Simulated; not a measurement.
# F5Be2BiTe, PBE: a self-consistent calculation at fixed positions

Program: an electronic-structure code (development build), plane waves with its own PAW datasets. The cell is a crystal's, with a point defect. It was generated, and needn't be a real material.

## Input

Lengths are in Å, energies in eV and positions fractional. Keys for the starting density, mixing and convergence are left out.

```yaml
crystal:
  lattice:
    - [4.242737, 2.523304, -0.012116]
    - [4.189943, -2.367232, 0.006626]
    - [0.116405, -0.009313, -6.286372]
  atoms:
    - { symbol: F, position: [0.315303, 0.313424, 0.196845] }
    - { symbol: F, position: [0.5816, 0.919255, 0.477629] }
    - { symbol: Be, position: [0.70283, 0.601623, 0.594405] }
    - { symbol: F, position: [0.652676, 0.673142, 0.819179] }
    - { symbol: F, position: [0.034435, 0.357345, 0.541026] }
    - { symbol: Be, position: [0.36235, 0.267747, 0.427505] }
    - { symbol: F, position: [0.471144, 0.484482, 0.531756] }
    - { symbol: Bi, position: [0.993347, 0.002684, 0.000977] }
    - { symbol: Te, position: [0.64357, 0.669708, 0.160032] }
kpoints:
  mp_grid: { grid: [4, 4, 3], shift: [0.0, 0.5, 0.5] }
magnetization:
  spin_polarized: false
scf:
  occupations: { method: gaussian, width: 0.015 }
  lower_state_search: "off"
hamiltonian:
  pseudopotentials: { kind: paw }
  xc: pbe
basis:
  ecutwfc: 420
```

## Result

- Free energy: -23608.0505 eV per cell, -2623.1167 eV per atom (its zero depends on the PAW datasets)
- Energy extrapolated to zero smearing: -23608.0505 eV per cell
- Valence electrons: 70
- k-points at the start of the run: 24
- Spin: not polarised

Electrons near each atom are the smooth valence density's integral over a sphere (radii in Å: F 0.96, Be 1.31, Bi 1.40, Te 1.40). The spheres may overlap, only waves up to 11 Å⁻¹ are summed, and the values aren't ionic charges.

| Atom | Electrons |
|---|---|
| F 1 | 6.79 |
| F 2 | 6.89 |
| Be 3 | 6.80 |
| F 4 | 6.84 |
| F 5 | 6.83 |
| Be 6 | 6.23 |
| F 7 | 6.84 |
| Bi 8 | 12.82 |
| Te 9 | 14.12 |

Long-wave Fourier components of the smooth valence density, as its integral over the cell times exp(-iG·r), in electrons:

| h k l | d, Å | Re | Im |
|---|---|---|---|
| 0 0 1 | 6.286 | 3.17 | -9.78 |
| 1 0 0 | 4.284 | -9.10 | 9.89 |
| 1 1 0 | 4.215 | -7.11 | -14.0 |
| 0 1 0 | 4.176 | -6.00 | 7.04 |
| 1 0 1 | 3.559 | 7.22 | 10.3 |
| 1 1 1 | 3.532 | 11.5 | 1.97 |
| 1 0 -1 | 3.521 | 11.3 | -1.36 |
| 0 1 1 | 3.491 | 8.34 | 8.54 |
| 1 1 -1 | 3.470 | 7.97 | -9.28 |
| 0 1 -1 | 3.466 | 10.2 | 6.69 |
| 0 0 2 | 3.143 | 11.8 | -11.7 |
| 1 0 2 | 2.548 | 6.17 | 0.81 |
| 1 1 2 | 2.543 | 5.53 | 3.74 |
| 0 1 2 | 2.521 | 5.73 | 3.64 |

This state isn't known to be the ground state.
